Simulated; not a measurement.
# Al, PBE: a self-consistent calculation at fixed positions

Program: an electronic-structure code (development build), plane waves with its own PAW datasets. The system is an isolated atom, molecule or cluster in a periodic box.

## Input

Lengths are in Å, energies in eV and positions fractional. Keys for the starting density, mixing and convergence are left out.

```yaml
crystal:
  lattice:
    - [6.032933, 0.0, 0.0]
    - [0.0, 6.350672, 0.0]
    - [0.0, 0.0, 6.028675]
  atoms:
    - { symbol: Al, position: [0.474575, 0.480465, 0.010349] }
kpoints:
  mp_grid: { grid: [1, 1, 1], shift: [0.0, 0.0, 0.0] }
magnetization:
  spin_polarized: false
scf:
  occupations: { method: fermi_dirac }
  lower_state_search: "off"
hamiltonian:
  pseudopotentials: { kind: paw }
  xc: pbe
basis:
  ecutwfc: 420
```

## Result

- Free energy: -533.9451 eV per cell, -533.9451 eV per atom (its zero depends on the PAW datasets)
- Energy extrapolated to zero smearing: -533.8133 eV per cell
- Valence electrons: 3
- k-points at the start of the run: 1
- Spin: not polarised

Electrons near each atom are the smooth valence density's integral over a sphere (radii in Å: Al 1.40). The spheres may overlap, only waves up to 11 Å⁻¹ are summed, and the values aren't ionic charges.

| Atom | Electrons |
|---|---|
| Al 1 | 1.53 |

Long-wave Fourier components of the smooth valence density, as its integral over the cell times exp(-iG·r), in electrons:

| h k l | d, Å | Re | Im |
|---|---|---|---|
| 0 1 0 | 6.351 | -1.90 | -0.23 |
| 1 0 0 | 6.033 | -1.88 | -0.30 |
| 0 0 1 | 6.029 | 1.90 | -0.12 |
| 1 1 0 | 4.374 | 1.19 | 0.35 |
| 1 -1 0 | 4.374 | 1.24 | 0.05 |
| 0 1 1 | 4.372 | -1.24 | -0.07 |
| 0 1 -1 | 4.372 | -1.22 | -0.23 |
| 1 0 1 | 4.264 | -1.23 | -0.12 |
| 1 0 -1 | 4.264 | -1.21 | -0.28 |
| 1 1 1 | 3.540 | 0.79 | 0.17 |
| 1 1 -1 | 3.540 | 0.76 | 0.27 |
| 1 -1 1 | 3.540 | 0.81 | -0.02 |
| 1 -1 -1 | 3.540 | 0.80 | 0.08 |
| 0 2 0 | 3.175 | 0.44 | 0.11 |

This state isn't known to be the ground state.
